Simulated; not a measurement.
# W4Br4, r2SCAN: a self-consistent calculation at fixed positions

Program: an electronic-structure code (development build), plane waves with its own PAW datasets. The cell is a known structure type with other elements put in, at an estimated volume. It was generated, and needn't be a real material.

## Input

Lengths are in Å, energies in eV and positions fractional. Keys for the starting density, mixing and convergence are left out.

```yaml
crystal:
  lattice:
    - [6.96609462, 0.0, 0.0]
    - [0.0, 6.40378865, 0.0]
    - [0.0, 0.0, 3.62698391]
  atoms:
    - { symbol: W, position: [0.175, 0.0, 0.25] }
    - { symbol: W, position: [0.825, 0.0, 0.75] }
    - { symbol: W, position: [0.675, 0.5, 0.75] }
    - { symbol: W, position: [0.325, 0.5, 0.25] }
    - { symbol: Br, position: [0.62, 0.2, 0.25] }
    - { symbol: Br, position: [0.38, 0.8, 0.75] }
    - { symbol: Br, position: [0.12, 0.3, 0.75] }
    - { symbol: Br, position: [0.88, 0.7, 0.25] }
kpoints:
  mp_grid: { grid: [3, 3, 5], shift: [0.5, 0.0, 0.0] }
magnetization:
  spin_polarized: false
scf:
  occupations: { method: fermi_dirac, width: 0.0117 }
  lower_state_search: "off"
hamiltonian:
  pseudopotentials: { kind: paw }
  xc: r2scan
basis:
  ecutwfc: 500
```

## Result

- Free energy: -52747.3104 eV per cell, -6593.4138 eV per atom (its zero depends on the PAW datasets)
- Energy extrapolated to zero smearing: -52747.3095 eV per cell
- Valence electrons: 84
- k-points at the start of the run: 12
- Spin: not polarised

Electrons near each atom are the smooth valence density's integral over a sphere (radii in Å: W 1.40, Br 1.40). The spheres may overlap, only waves up to 11 Å⁻¹ are summed, and the values aren't ionic charges.

| Atom | Electrons |
|---|---|
| W 1 | 12.27 |
| W 2 | 12.27 |
| W 3 | 12.27 |
| W 4 | 12.27 |
| Br 5 | 6.34 |
| Br 6 | 6.34 |
| Br 7 | 6.34 |
| Br 8 | 6.34 |

Long-wave Fourier components of the smooth valence density, as its integral over the cell times exp(-iG·r), in electrons:

| h k l | d, Å | Re | Im |
|---|---|---|---|
| 1 1 0 | 4.714 | 15.0 | 0.00 |
| 1 -1 0 | 4.714 | 15.0 | 0.00 |
| 2 0 0 | 3.483 | -18.8 | 0.00 |
| 1 0 1 | 3.217 | -19.6 | 0.00 |
| 1 0 -1 | 3.217 | 19.6 | 0.00 |
| 0 2 0 | 3.202 | 21.5 | 0.00 |
| 2 1 0 | 3.060 | -10.7 | 0.00 |
| 2 -1 0 | 3.060 | 10.7 | 0.00 |
| 1 2 0 | 2.909 | 4.23 | 0.00 |
| 1 -2 0 | 2.909 | -4.23 | 0.00 |
| 1 1 1 | 2.875 | 7.07 | 0.00 |
| 1 1 -1 | 2.875 | -7.07 | 0.00 |
| 1 -1 1 | 2.875 | -7.07 | 0.00 |
| 1 -1 -1 | 2.875 | 7.07 | 0.00 |

This state isn't known to be the ground state.
